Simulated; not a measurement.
# Si2As2Ta2, a composed functional: a self-consistent calculation at fixed positions

Program: an electronic-structure code (development build), plane waves with its own PAW datasets. The cell is strained, with displaced atoms. It was generated, and needn't be a real material.

## Input

Lengths are in Å, energies in eV and positions fractional. Keys for the starting density, mixing and convergence are left out.

```yaml
crystal:
  lattice:
    - [3.543725, 0.04157, 0.119841]
    - [0.04157, 3.345804, -0.019749]
    - [0.269102, -0.044346, 7.505933]
  atoms:
    - { symbol: Si, position: [0.995226, 0.982642, 0.997645] }
    - { symbol: Si, position: [0.504645, 0.492655, 0.996868] }
    - { symbol: As, position: [0.500946, 0.990764, 0.602491] }
    - { symbol: As, position: [0.985665, 0.503545, 0.38987] }
    - { symbol: Ta, position: [0.496381, 0.995071, 0.254807] }
    - { symbol: Ta, position: [0.990956, 0.498112, 0.743068] }
kpoints:
  mp_grid: { grid: [5, 5, 3], shift: [0.5, 0.0, 0.5] }
magnetization:
  spin_polarized: false
scf:
  occupations: { method: gaussian, width: 0.1368 }
  lower_state_search: "off"
hamiltonian:
  pseudopotentials: { kind: paw }
  xc: { exchange: r2scan, correlation: pbe }
basis:
  ecutwfc: 500
```

## Result

- Free energy: -30893.3590 eV per cell, -5148.8932 eV per atom (its zero depends on the PAW datasets)
- Energy extrapolated to zero smearing: -30893.3515 eV per cell
- Valence electrons: 64
- k-points at the start of the run: 38
- Spin: not polarised

Electrons near each atom are the smooth valence density's integral over a sphere (radii in Å: Si 1.40, As 1.40, Ta 1.40). The spheres may overlap, only waves up to 11 Å⁻¹ are summed, and the values aren't ionic charges.

| Atom | Electrons |
|---|---|
| Si 1 | 4.10 |
| Si 2 | 4.10 |
| As 3 | 14.53 |
| As 4 | 14.54 |
| Ta 5 | 11.57 |
| Ta 6 | 11.57 |

Long-wave Fourier components of the smooth valence density, as its integral over the cell times exp(-iG·r), in electrons:

| h k l | d, Å | Re | Im |
|---|---|---|---|
| 0 0 1 | 7.492 | -16.1 | -0.41 |
| 0 0 2 | 3.746 | -7.55 | 0.16 |
| 1 0 0 | 3.536 | -0.06 | 1.46 |
| 0 1 0 | 3.345 | -0.03 | 1.12 |
| 1 0 1 | 3.288 | 0.24 | 0.81 |
| 1 0 -1 | 3.115 | 0.24 | -1.71 |
| 0 1 -1 | 3.069 | -0.29 | 0.36 |
| 0 1 1 | 3.040 | -0.14 | -1.40 |
| 1 0 2 | 2.666 | -1.60 | 17.3 |
| 0 1 -2 | 2.511 | 0.54 | 16.6 |
| 0 0 3 | 2.497 | 9.50 | 0.61 |
| 1 0 -2 | 2.486 | -0.10 | -16.3 |
| 0 1 2 | 2.479 | 1.08 | -16.2 |
| 1 1 0 | 2.461 | -26.4 | -1.58 |

This state isn't known to be the ground state.
